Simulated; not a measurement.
# W4Te8, r2SCAN: a self-consistent calculation at fixed positions

Program: an electronic-structure code (development build), plane waves with its own PAW datasets. The cell matches entry 2310355 of the Crystallography Open Database, at 1.036 times its volume per atom.

## Input

Lengths are in Å, energies in eV and positions fractional. Keys for the starting density, mixing and convergence are left out.

```yaml
crystal:
  lattice:
    - [6.35696124, 0.0, 0.0]
    - [0.0, 3.53771673, 0.0]
    - [0.0, 0.0, 14.23789313]
  atoms:
    - { symbol: W, position: [0.5414, 0.0, 0.9851] }
    - { symbol: W, position: [0.4586, 0.5, 0.4851] }
    - { symbol: W, position: [0.9005, 0.5, 0.0] }
    - { symbol: W, position: [0.0995, 0.0, 0.5] }
    - { symbol: Te, position: [0.2941, 0.5, 0.0965] }
    - { symbol: Te, position: [0.7059, 0.0, 0.5965] }
    - { symbol: Te, position: [0.3559, 0.0, 0.3449] }
    - { symbol: Te, position: [0.6441, 0.5, 0.8449] }
    - { symbol: Te, position: [0.8517, 0.5, 0.3893] }
    - { symbol: Te, position: [0.1483, 0.0, 0.8893] }
    - { symbol: Te, position: [0.8002, 0.0, 0.14] }
    - { symbol: Te, position: [0.1998, 0.5, 0.64] }
kpoints:
  mp_grid: { grid: [3, 5, 2], shift: [0.0, 0.5, 0.0] }
magnetization:
  spin_polarized: false
scf:
  occupations: { method: fermi_dirac, width: 0.1003 }
  lower_state_search: "off"
hamiltonian:
  pseudopotentials: { kind: paw }
  xc: r2scan
basis:
  ecutwfc: 500
```

## Result

- Free energy: -97549.0471 eV per cell, -8129.0873 eV per atom (its zero depends on the PAW datasets)
- Energy extrapolated to zero smearing: -97549.0012 eV per cell
- Valence electrons: 184
- k-points at the start of the run: 12
- Spin: not polarised

Electrons near each atom are the smooth valence density's integral over a sphere (radii in Å: W 1.40, Te 1.40). The spheres may overlap, only waves up to 11 Å⁻¹ are summed, and the values aren't ionic charges.

| Atom | Electrons |
|---|---|
| W 1 | 12.38 |
| W 2 | 12.38 |
| W 3 | 12.38 |
| W 4 | 12.38 |
| Te 5 | 14.15 |
| Te 6 | 14.15 |
| Te 7 | 14.20 |
| Te 8 | 14.20 |
| Te 9 | 14.16 |
| Te 10 | 14.16 |
| Te 11 | 14.21 |
| Te 12 | 14.21 |

Long-wave Fourier components of the smooth valence density, as its integral over the cell times exp(-iG·r), in electrons:

| h k l | d, Å | Re | Im |
|---|---|---|---|
| 0 0 2 | 7.119 | 48.0 | 4.42 |
| 1 0 0 | 6.357 | -3.26 | 0.00 |
| 1 0 1 | 5.805 | 0.72 | 9.73 |
| 1 0 -1 | 5.805 | -0.72 | 9.73 |
| 1 0 2 | 4.742 | 1.57 | -4.64 |
| 1 0 -2 | 4.742 | 1.57 | 4.64 |
| 1 0 3 | 3.803 | -0.10 | -6.28 |
| 1 0 -3 | 3.803 | 0.10 | -6.28 |
| 0 0 4 | 3.559 | -38.2 | -7.00 |
| 0 1 1 | 3.433 | 0.38 | -6.42 |
| 0 1 -1 | 3.433 | 0.38 | 6.42 |
| 2 0 0 | 3.179 | -24.7 | 0.00 |
| 1 0 4 | 3.106 | -4.98 | 12.4 |
| 1 0 -4 | 3.106 | -4.98 | -12.4 |

This state isn't known to be the ground state.
